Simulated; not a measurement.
# Se8Cr4PtBi, a composed functional: a self-consistent calculation at fixed positions

Program: an electronic-structure code (development build), plane waves with its own PAW datasets. The cell is a crystal's, with a point defect. It was generated, and needn't be a real material.

## Input

Lengths are in Å, energies in eV and positions fractional. Keys for the starting density, mixing and convergence are left out.

```yaml
crystal:
  lattice:
    - [-0.081324, 3.737178, 0.021158]
    - [9.728585, -2.080135, 0.009547]
    - [2.332564, -0.102254, -8.596024]
  atoms:
    - { symbol: Se, position: [0.95725, 0.853723, 0.675615] }
    - { symbol: Se, position: [0.082648, 0.131855, 0.339077] }
    - { symbol: Cr, position: [0.811447, 0.583561, 0.810772] }
    - { symbol: Pt, position: [0.227041, 0.388739, 0.148796] }
    - { symbol: Se, position: [0.687002, 0.3341, 0.008467] }
    - { symbol: Se, position: [0.280796, 0.651246, 0.981326] }
    - { symbol: Cr, position: [0.095252, 0.310933, 0.515834] }
    - { symbol: Cr, position: [0.841472, 0.680446, 0.484656] }
    - { symbol: Se, position: [0.552112, 0.151119, 0.698789] }
    - { symbol: Se, position: [0.357666, 0.812823, 0.338789] }
    - { symbol: Se, position: [0.194005, 0.508431, 0.673874] }
    - { symbol: Se, position: [0.718539, 0.485595, 0.360193] }
    - { symbol: Cr, position: [0.445946, 0.998565, 0.501567] }
    - { symbol: Bi, position: [0.960475, 0.973495, 0.011555] }
kpoints:
  mp_grid: { grid: [5, 2, 2], shift: [0.5, 0.5, 0.0] }
magnetization:
  spin_polarized: false
scf:
  occupations: { method: fermi_dirac }
  lower_state_search: "off"
hamiltonian:
  pseudopotentials: { kind: paw }
  xc:
    exchange: { pbe: { weight: 1.0, kappa: 1.225, mu: 0.1853 } }
    correlation: pbesol
basis:
  ecutwfc: 420
```

## Result

- Free energy: -82030.3293 eV per cell, -5859.3092 eV per atom (its zero depends on the PAW datasets)
- Energy extrapolated to zero smearing: -82029.9369 eV per cell
- Valence electrons: 217
- k-points at the start of the run: 10
- Spin: not polarised

Electrons near each atom are the smooth valence density's integral over a sphere (radii in Å: Se 1.40, Cr 1.40, Pt 1.40, Bi 1.40). The spheres may overlap, only waves up to 11 Å⁻¹ are summed, and the values aren't ionic charges.

| Atom | Electrons |
|---|---|
| Se 1 | 15.04 |
| Se 2 | 15.07 |
| Cr 3 | 13.49 |
| Pt 4 | 17.04 |
| Se 5 | 15.17 |
| Se 6 | 14.96 |
| Cr 7 | 13.05 |
| Cr 8 | 13.39 |
| Se 9 | 14.91 |
| Se 10 | 15.09 |
| Se 11 | 15.15 |
| Se 12 | 15.01 |
| Cr 13 | 13.37 |
| Bi 14 | 12.57 |

Long-wave Fourier components of the smooth valence density, as its integral over the cell times exp(-iG·r), in electrons:

| h k l | d, Å | Re | Im |
|---|---|---|---|
| 0 1 0 | 9.350 | -20.8 | -0.88 |
| 0 0 1 | 8.600 | -25.1 | 2.87 |
| 0 1 1 | 7.351 | -28.8 | -5.30 |
| 0 1 -1 | 5.642 | -3.96 | -3.95 |
| 0 2 0 | 4.675 | 11.6 | 3.40 |
| 0 2 1 | 4.644 | 23.1 | 13.1 |
| 0 1 2 | 4.360 | -16.3 | 0.30 |
| 0 0 2 | 4.300 | 17.6 | 1.64 |
| 0 2 -1 | 3.722 | -18.9 | 0.86 |
| 1 -1 0 | 3.690 | -4.27 | -10.2 |
| 0 2 2 | 3.675 | 19.1 | 6.94 |
| 1 0 0 | 3.635 | 17.2 | -9.64 |
| 0 1 -2 | 3.571 | 18.1 | 0.45 |
| 1 -1 -1 | 3.471 | -14.2 | 19.8 |

This state isn't known to be the ground state.
